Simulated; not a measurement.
# CrH2, PBE with spin-orbit coupling: a self-consistent calculation at fixed positions

Program: an electronic-structure code (development build), plane waves with its own PAW datasets. The cell is a known structure type with other elements put in, then strained and with its atoms displaced. It was generated, and needn't be a real material.

## Input

Lengths are in Å, energies in eV and positions fractional. Keys for the starting density, mixing and convergence are left out.

```yaml
crystal:
  lattice:
    - [2.295151, -0.010226, 0.018933]
    - [-1.156432, 2.015426, -0.058532]
    - [0.042854, -1.450779, 4.539079]
  atoms:
    - { symbol: Cr, position: [0.994348, 0.9364, 0.996424] }
    - { symbol: H, position: [0.300841, 0.537639, 0.742086] }
    - { symbol: H, position: [0.451036, 0.817045, 0.243704] }
kpoints:
  mp_grid: { grid: [9, 9, 4], shift: [0.0, 0.5, 0.0] }
magnetization:
  noncollinear: true
  spin_orbit: true
scf:
  occupations: { method: fermi_dirac, width: 0.0472 }
hamiltonian:
  pseudopotentials: { kind: paw_fr }
  xc: pbe
basis:
  ecutwfc: 420
```

## Result

- Free energy: -3408.2537 eV per cell, -1136.0846 eV per atom (its zero depends on the PAW datasets)
- Energy extrapolated to zero smearing: -3408.2472 eV per cell
- Valence electrons: 16
- k-points at the start of the run: 163
- Spin: spinor wavefunctions, with every site's spin moment under 0.01 μB

Electrons near each atom are the smooth valence density's integral over a sphere (radii in Å: Cr 1.40, H 0.66). The spheres may overlap, only waves up to 11 Å⁻¹ are summed, and the values aren't ionic charges.

| Atom | Electrons |
|---|---|
| Cr 1 | 14.81 |
| H 2 | 0.74 |
| H 3 | 0.74 |

Long-wave Fourier components of the smooth valence density, as the integral over the cell of the density times exp(-iG·r), in electrons:

| h k l | d, Å | Re | Im |
|---|---|---|---|
| 0 0 1 | 4.502 | 11.6 | 0.26 |
| 0 0 2 | 2.251 | 6.57 | 0.25 |
| 0 1 -1 | 2.001 | 5.78 | 3.02 |
| 1 -1 0 | 1.967 | 5.69 | -1.53 |
| 1 0 0 | 1.962 | 5.78 | -0.29 |
| 1 -1 1 | 1.938 | 5.78 | -1.79 |
| 1 0 -1 | 1.910 | 5.87 | -0.17 |
| 0 1 0 | 1.900 | 5.43 | 2.90 |
| 0 1 -2 | 1.764 | 5.46 | 1.54 |
| 1 0 1 | 1.704 | 5.55 | 0.50 |
| 1 -1 -1 | 1.692 | 5.00 | -2.21 |
| 1 -1 2 | 1.637 | 5.07 | -2.13 |
| 1 0 -2 | 1.608 | 5.37 | 0.29 |
| 0 1 1 | 1.575 | 4.60 | 1.61 |

This state isn't known to be the ground state.
